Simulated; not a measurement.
# O2Dy2Br2, a composed functional: a self-consistent calculation at fixed positions

Program: an electronic-structure code (development build), plane waves with its own PAW datasets. The cell is a known structure type with other elements put in, at an estimated volume. It was generated, and needn't be a real material.

## Input

Lengths are in Å, energies in eV and positions fractional. Keys for the starting density, mixing and convergence are left out.

```yaml
crystal:
  lattice:
    - [4.031851, 0.0, 0.0]
    - [0.0, 4.031851, 0.0]
    - [0.0, 0.0, 7.166011]
  atoms:
    - { symbol: O, position: [0.0, 0.0, 0.0], spin: 0.0 }
    - { symbol: O, position: [0.5, 0.5, 0.0], spin: 0.0 }
    - { symbol: Dy, position: [0.5, 0.0, 0.1622], spin: 5.0 }
    - { symbol: Dy, position: [0.0, 0.5, 0.8378], spin: -5.0 }
    - { symbol: Br, position: [0.5, 0.0, 0.6349], spin: 0.0 }
    - { symbol: Br, position: [0.0, 0.5, 0.3651], spin: 0.0 }
kpoints:
  mp_grid: { grid: [5, 5, 3], shift: [0, 0, 0] }
magnetization:
  spin_polarized: true
scf:
  occupations: { method: fermi_dirac }
hamiltonian:
  pseudopotentials: { kind: paw }
  xc:
    exchange: pbe
    correlation: pbe
    exx: { coeff: 0.424, omega: 0.239 }
basis:
  ecutwfc: 420
```

## Result

- Free energy: -27935.1079 eV per cell, -4655.8513 eV per atom (its zero depends on the PAW datasets)
- Energy extrapolated to zero smearing: -27935.1079 eV per cell
- Valence electrons: 66
- k-points at the start of the run: 12
- Spin: collinear
- Total spin moment of the cell: about 0.0 μB

Electrons near each atom are the smooth valence density's integral over a sphere (radii in Å: O 0.95, Dy 1.40, Br 1.40). The spheres may overlap, only waves up to 11 Å⁻¹ are summed, and the values aren't ionic charges. The spin moments are the program's own, from other spheres that don't overlap.

| Atom | Electrons | Spin moment, μB |
|---|---|---|
| O 1 | 5.77 | 0.00 |
| O 2 | 5.77 | 0.00 |
| Dy 3 | 17.58 | 4.97 |
| Dy 4 | 17.58 | -4.97 |
| Br 5 | 6.17 | 0.00 |
| Br 6 | 6.17 | 0.00 |

Long-wave Fourier components of the smooth valence density, as its integral over the cell times exp(-iG·r), in electrons:

| h k l | d, Å | Re | Im |
|---|---|---|---|
| 0 0 1 | 7.166 | 22.4 | 0.00 |
| 0 0 2 | 3.583 | -3.25 | 0.00 |
| 0 1 1 | 3.514 | 0.00 | -17.8 |
| 0 1 -1 | 3.514 | 0.00 | 17.8 |
| 1 0 1 | 3.514 | 0.00 | 17.8 |
| 1 0 -1 | 3.514 | 0.00 | -17.8 |
| 1 1 0 | 2.851 | -20.3 | 0.00 |
| 1 -1 0 | 2.851 | -20.3 | 0.00 |
| 0 1 2 | 2.678 | 0.00 | -25.0 |
| 0 1 -2 | 2.678 | 0.00 | 25.0 |
| 1 0 2 | 2.678 | 0.00 | 25.0 |
| 1 0 -2 | 2.678 | 0.00 | -25.0 |
| 1 1 1 | 2.649 | -0.55 | 0.00 |
| 1 1 -1 | 2.649 | -0.55 | 0.00 |

This state isn't known to be the ground state. An open f shell has many self-consistent states, and a run often ends in a higher one.
